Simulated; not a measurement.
# Ga4ErV2, r2SCAN: a self-consistent calculation at fixed positions

Program: an electronic-structure code (development build), plane waves with its own PAW datasets. The cell matches entry 1524857 of the Crystallography Open Database, at 1.019 times its volume per atom.

## Input

Lengths are in Å, energies in eV and positions fractional. Keys for the starting density, mixing and convergence are left out.

```yaml
crystal:
  lattice:
    - [0.0, 0.0, 5.269694]
    - [3.313055, -3.313055, 2.634847]
    - [3.313055, 3.313055, -2.634847]
  atoms:
    - { symbol: Ga, position: [0.302, 0.0, 0.604] }
    - { symbol: Ga, position: [0.302, 0.396, 0.0] }
    - { symbol: Ga, position: [0.698, 0.0, 0.396] }
    - { symbol: Ga, position: [0.698, 0.604, 0.0] }
    - { symbol: Er, position: [0.0, 0.0, 0.0] }
    - { symbol: V, position: [0.75, 0.5, 0.5] }
    - { symbol: V, position: [0.25, 0.5, 0.5] }
kpoints:
  mp_grid: { grid: [5, 4, 4], shift: [0.0, 0.5, 0.5] }
magnetization:
  spin_polarized: false
scf:
  occupations: { method: fermi_dirac }
  lower_state_search: standard
hamiltonian:
  pseudopotentials: { kind: paw }
  xc: r2scan
basis:
  ecutwfc: 500
```

## Result

- Free energy: -33094.8777 eV per cell, -4727.8397 eV per atom (its zero depends on the PAW datasets)
- Energy extrapolated to zero smearing: -33094.6290 eV per cell
- Valence electrons: 100
- k-points at the start of the run: 26
- Spin: not polarised

Electrons near each atom are the smooth valence density's integral over a sphere (radii in Å: Ga 1.40, Er 1.40, V 1.40). The spheres may overlap, only waves up to 11 Å⁻¹ are summed, and the values aren't ionic charges.

| Atom | Electrons |
|---|---|
| Ga 1 | 12.30 |
| Ga 2 | 12.30 |
| Ga 3 | 12.30 |
| Ga 4 | 12.30 |
| Er 5 | 20.10 |
| V 6 | 12.11 |
| V 7 | 12.11 |

Long-wave Fourier components of the smooth valence density, as its integral over the cell times exp(-iG·r), in electrons:

| h k l | d, Å | Re | Im |
|---|---|---|---|
| 0 0 1 | 4.685 | 1.25 | 0.00 |
| 0 1 0 | 4.685 | 1.25 | 0.00 |
| 1 0 0 | 4.124 | 3.75 | 0.00 |
| 1 0 -1 | 4.124 | 3.74 | 0.00 |
| 1 1 0 | 4.124 | 3.74 | 0.00 |
| 1 1 -1 | 4.124 | 3.74 | 0.00 |
| 0 1 1 | 3.313 | 2.79 | 0.00 |
| 0 1 -1 | 3.313 | 2.79 | 0.00 |
| 2 1 -1 | 2.635 | 32.3 | 0.00 |
| 1 2 0 | 2.583 | 21.5 | 0.00 |
| 1 -1 -1 | 2.583 | 21.5 | 0.00 |
| 1 0 1 | 2.583 | 21.5 | 0.00 |
| 1 0 -2 | 2.583 | 21.5 | 0.00 |
| 1 1 1 | 2.583 | 21.5 | 0.00 |

This state isn't known to be the ground state.
